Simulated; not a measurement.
# SbAsNi2Zr, r2SCAN with spin-orbit coupling: a self-consistent calculation at fixed positions

Program: an electronic-structure code (development build), plane waves with its own PAW datasets. The cell is a crystal's, with a point defect. It was generated, and needn't be a real material.

## Input

Lengths are in Å, energies in eV and positions fractional. Keys for the starting density, mixing and convergence are left out.

```yaml
crystal:
  lattice:
    - [-0.030626, 3.890605, 0.012462]
    - [3.963166, -0.030626, 0.100756]
    - [1.85031, 1.915646, -4.737301]
  atoms:
    - { symbol: Sb, position: [0.383438, 0.374106, 0.267935] }
    - { symbol: As, position: [0.667587, 0.620091, 0.793354] }
    - { symbol: Ni, position: [0.756958, 0.233778, 0.501619], spin: 2, spin_axis: [0.34047, 0.35249, -0.87169] }
    - { symbol: Ni, position: [0.267553, 0.736996, 0.503209], spin: 2, spin_axis: [0.34047, 0.35249, -0.87169] }
    - { symbol: Zr, position: [0.967456, 0.029479, 0.07451] }
kpoints:
  mp_grid: { grid: [5, 5, 4], shift: [0.0, 0.0, 0.0] }
magnetization:
  noncollinear: true
  spin_orbit: true
scf:
  occupations: { method: fermi_dirac }
hamiltonian:
  pseudopotentials: { kind: paw_fr }
  xc: r2scan
basis:
  ecutwfc: 500
```

## Result

- Free energy: -27226.6070 eV per cell, -5445.3214 eV per atom (its zero depends on the PAW datasets)
- Energy extrapolated to zero smearing: -27226.5751 eV per cell
- Valence electrons: 78
- k-points at the start of the run: 100
- Spin: spinor wavefunctions, with every site's spin moment under 0.01 μB

Electrons near each atom are the smooth valence density's integral over a sphere (radii in Å: Sb 1.40, As 1.40, Ni 1.38, Zr 1.40). The spheres may overlap, only waves up to 11 Å⁻¹ are summed, and the values aren't ionic charges.

| Atom | Electrons |
|---|---|
| Sb 1 | 14.18 |
| As 2 | 14.70 |
| Ni 3 | 18.40 |
| Ni 4 | 18.40 |
| Zr 5 | 10.14 |

Long-wave Fourier components of the smooth valence density, as its integral over the cell times exp(-iG·r), in electrons:

| h k l | d, Å | Re | Im |
|---|---|---|---|
| 0 0 1 | 4.789 | -22.2 | -3.23 |
| 0 1 0 | 3.725 | -8.08 | -0.95 |
| 1 0 0 | 3.613 | -7.13 | 4.50 |
| 0 1 1 | 3.596 | -10.8 | -2.31 |
| 1 0 1 | 3.596 | -8.75 | 3.61 |
| 1 -1 0 | 2.797 | -3.58 | 3.26 |
| 1 1 1 | 2.753 | -5.05 | -8.31 |
| 0 1 -1 | 2.548 | 14.7 | 4.56 |
| 1 0 -1 | 2.476 | 15.9 | 4.13 |
| 1 0 2 | 2.460 | 8.47 | -8.00 |
| 1 -1 1 | 2.448 | 32.0 | -4.74 |
| 1 1 0 | 2.429 | 27.1 | -0.63 |
| 0 1 2 | 2.427 | 10.8 | -8.32 |
| 0 0 2 | 2.395 | 12.2 | 1.96 |

This state isn't known to be the ground state.
